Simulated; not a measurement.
# Au2Se8Cu2, PBE: a self-consistent calculation at fixed positions

Program: an electronic-structure code (development build), plane waves with its own PAW datasets. The cell is strained, with displaced atoms. It was generated, and needn't be a real material.

## Input

Lengths are in Å, energies in eV and positions fractional. Keys for the starting density, mixing and convergence are left out.

```yaml
crystal:
  lattice:
    - [4.149803, -0.001285, 0.001392]
    - [-0.002216, 7.176058, -0.002384]
    - [-0.449509, -0.002448, 7.812309]
  atoms:
    - { symbol: Au, position: [0.506832, 0.999314, 0.991347] }
    - { symbol: Au, position: [0.514017, 0.495569, 0.010329] }
    - { symbol: Se, position: [0.060413, 0.235299, 0.637675] }
    - { symbol: Se, position: [0.908634, 0.737096, 0.360241] }
    - { symbol: Se, position: [0.398275, 0.997428, 0.700637] }
    - { symbol: Se, position: [0.604361, 0.502572, 0.2922] }
    - { symbol: Se, position: [0.577065, 0.001203, 0.301782] }
    - { symbol: Se, position: [0.394736, 0.495154, 0.710858] }
    - { symbol: Cu, position: [0.958957, 0.237912, 0.333459] }
    - { symbol: Cu, position: [0.059483, 0.749909, 0.667141] }
    - { symbol: Se, position: [0.138532, 0.266221, 0.058454] }
    - { symbol: Se, position: [0.876171, 0.753726, 0.940746] }
kpoints:
  mp_grid: { grid: [4, 3, 3], shift: [0.0, 0.0, 0.0] }
magnetization:
  spin_polarized: false
scf:
  occupations: { method: fermi_dirac }
  lower_state_search: "off"
hamiltonian:
  pseudopotentials: { kind: paw }
  xc: pbe
basis:
  ecutwfc: 420
```

## Result

- Free energy: -83299.5520 eV per cell, -6941.6293 eV per atom (its zero depends on the PAW datasets)
- Energy extrapolated to zero smearing: -83299.5413 eV per cell
- Valence electrons: 204
- k-points at the start of the run: 19
- Spin: not polarised

Electrons near each atom are the smooth valence density's integral over a sphere (radii in Å: Au 1.40, Se 1.40, Cu 1.40). The spheres may overlap, only waves up to 11 Å⁻¹ are summed, and the values aren't ionic charges.

| Atom | Electrons |
|---|---|
| Au 1 | 18.20 |
| Au 2 | 18.37 |
| Se 3 | 15.19 |
| Se 4 | 15.29 |
| Se 5 | 15.42 |
| Se 6 | 15.57 |
| Se 7 | 15.18 |
| Se 8 | 15.23 |
| Cu 9 | 18.82 |
| Cu 10 | 18.90 |
| Se 11 | 15.29 |
| Se 12 | 15.26 |

Long-wave Fourier components of the smooth valence density, as its integral over the cell times exp(-iG·r), in electrons:

| h k l | d, Å | Re | Im |
|---|---|---|---|
| 0 0 1 | 7.812 | 8.65 | -0.06 |
| 0 1 0 | 7.176 | 0.38 | -0.34 |
| 0 1 -1 | 5.287 | 15.1 | -3.36 |
| 0 1 1 | 5.283 | -21.8 | 3.03 |
| 1 0 0 | 4.143 | 0.31 | -0.24 |
| 0 0 2 | 3.906 | -15.9 | 0.53 |
| 1 0 -1 | 3.750 | -66.6 | -0.75 |
| 1 -1 0 | 3.589 | 18.2 | -1.27 |
| 0 2 0 | 3.588 | -3.92 | -2.12 |
| 1 1 0 | 3.587 | -19.3 | -1.94 |
| 1 0 1 | 3.577 | 8.07 | 2.47 |
| 0 1 -2 | 3.432 | 12.6 | -3.69 |
| 0 1 2 | 3.430 | -11.8 | 2.29 |
| 1 -1 -1 | 3.324 | 0.21 | 2.44 |

This state isn't known to be the ground state.
